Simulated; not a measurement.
# Zr2Zn4, a composed functional: a self-consistent calculation at fixed positions

Program: an electronic-structure code (development build), plane waves with its own PAW datasets. The cell is a known structure type with other elements put in, then strained and with its atoms displaced. It was generated, and needn't be a real material.

## Input

Lengths are in Å, energies in eV and positions fractional. Keys for the starting density, mixing and convergence are left out.

```yaml
crystal:
  lattice:
    - [-0.15453, 3.550618, 3.520745]
    - [3.601692, -0.248237, 3.614452]
    - [3.513362, 3.555995, -0.159907]
  atoms:
    - { symbol: Zr, position: [0.987926, 0.026836, 0.989488] }
    - { symbol: Zr, position: [0.21324, 0.279447, 0.246617] }
    - { symbol: Zn, position: [0.595936, 0.65882, 0.631295] }
    - { symbol: Zn, position: [0.114923, 0.681612, 0.547107] }
    - { symbol: Zn, position: [0.546004, 0.639259, 0.126551] }
    - { symbol: Zn, position: [0.641237, 0.109676, 0.587312] }
kpoints:
  mp_grid: { grid: [3, 3, 3], shift: [0, 0, 0] }
magnetization:
  spin_polarized: false
scf:
  occupations: { method: gaussian, width: 0.0201 }
hamiltonian:
  pseudopotentials: { kind: paw }
  xc:
    exchange: pbe
    correlation: pbe
    exx: { coeff: 0.156, omega: 0.144 }
basis:
  ecutwfc: 420
```

## Result

The hybrid ran on the mesh above. Its free energy and density were then corrected to a 4×4×4 mesh, by adding the change that a PBE run showed between the two meshes.

- Free energy: -21646.5493 eV per cell, -3607.7582 eV per atom (its zero depends on the PAW datasets)
- Valence electrons: 72
- k-points at the start of the run: 14
- Spin: not polarised

Electrons near each atom are the smooth valence density's integral over a sphere (radii in Å: Zr 1.40, Zn 1.40). The spheres may overlap, only waves up to 11 Å⁻¹ are summed, and the values aren't ionic charges.

| Atom | Electrons |
|---|---|
| Zr 1 | 10.05 |
| Zr 2 | 10.04 |
| Zn 3 | 11.62 |
| Zn 4 | 11.74 |
| Zn 5 | 11.72 |
| Zn 6 | 11.64 |

Long-wave Fourier components of the smooth valence density, as the integral over the cell of the density times exp(-iG·r), in electrons:

| h k l | d, Å | Re | Im |
|---|---|---|---|
| 0 1 0 | 4.380 | -1.58 | 9.20 |
| 0 0 1 | 4.243 | -9.39 | 0.60 |
| 1 0 0 | 4.235 | -6.44 | 2.21 |
| 1 1 1 | 4.002 | 0.52 | -11.3 |
| 1 0 1 | 3.664 | -6.59 | -3.10 |
| 1 1 0 | 3.640 | 6.21 | -0.60 |
| 0 1 1 | 3.628 | -3.17 | 0.31 |
| 0 1 -1 | 2.678 | 7.13 | -7.71 |
| 1 -1 0 | 2.670 | 8.36 | 9.01 |
| 1 0 -1 | 2.598 | 10.6 | -0.37 |
| 1 2 1 | 2.542 | 9.45 | -0.69 |
| 2 1 1 | 2.497 | 6.32 | 5.60 |
| 1 1 2 | 2.496 | 7.14 | 6.71 |
| 1 -1 1 | 2.290 | 18.2 | -4.91 |

This state isn't known to be the ground state.
